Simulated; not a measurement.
# CaRb2Ag2, PBE: a self-consistent calculation at fixed positions

Program: an electronic-structure code (development build), plane waves with its own PAW datasets. The cell is a known structure type with other elements put in, at an estimated volume. It was generated, and needn't be a real material.

## Input

Lengths are in Å, energies in eV and positions fractional. Keys for the starting density, mixing and convergence are left out.

```yaml
crystal:
  lattice:
    - [2.515376, 4.356759, 0.0]
    - [-2.515376, 4.356759, 0.0]
    - [0.0, 0.0, 8.264808]
  atoms:
    - { symbol: Ca, position: [0.0, 0.0, 0.0] }
    - { symbol: Rb, position: [0.3333, 0.3334, 0.6342] }
    - { symbol: Rb, position: [0.6667, 0.6666, 0.3658] }
    - { symbol: Ag, position: [0.3333, 0.3334, 0.2507] }
    - { symbol: Ag, position: [0.6667, 0.6666, 0.7493] }
kpoints:
  mp_grid: { grid: [4, 4, 2], shift: [0.0, 0.0, 0.5] }
magnetization:
  spin_polarized: false
scf:
  occupations: { method: fermi_dirac }
  lower_state_search: "off"
hamiltonian:
  pseudopotentials: { kind: paw }
  xc: pbe
basis:
  ecutwfc: 420
```

## Result

- Free energy: -23530.7899 eV per cell, -4706.1580 eV per atom (its zero depends on the PAW datasets)
- Energy extrapolated to zero smearing: -23530.7151 eV per cell
- Valence electrons: 66
- k-points at the start of the run: 10
- Spin: not polarised

Electrons near each atom are the smooth valence density's integral over a sphere (radii in Å: Ca 1.40, Rb 1.40, Ag 1.40). The spheres may overlap, only waves up to 11 Å⁻¹ are summed, and the values aren't ionic charges.

| Atom | Electrons |
|---|---|
| Ca 1 | 8.27 |
| Rb 2 | 7.53 |
| Rb 3 | 7.53 |
| Ag 4 | 18.04 |
| Ag 5 | 18.04 |

Long-wave Fourier components of the smooth valence density, as its integral over the cell times exp(-iG·r), in electrons:

| h k l | d, Å | Re | Im |
|---|---|---|---|
| 0 0 1 | 8.265 | -1.67 | 0.00 |
| 0 1 0 | 4.357 | -14.4 | 0.00 |
| 1 0 0 | 4.357 | -14.4 | 0.00 |
| 1 1 0 | 4.357 | -14.4 | 0.00 |
| 0 0 2 | 4.132 | -24.9 | 0.00 |
| 0 1 1 | 3.854 | -8.31 | 0.00 |
| 0 1 -1 | 3.854 | 28.8 | 0.00 |
| 1 0 1 | 3.854 | -8.31 | 0.00 |
| 1 0 -1 | 3.854 | 28.8 | 0.00 |
| 1 1 1 | 3.854 | 28.8 | 0.00 |
| 1 1 -1 | 3.854 | -8.31 | 0.00 |
| 0 1 2 | 2.998 | 11.7 | 0.00 |
| 0 1 -2 | 2.998 | 25.5 | 0.00 |
| 1 0 2 | 2.998 | 11.7 | 0.00 |

This state isn't known to be the ground state.
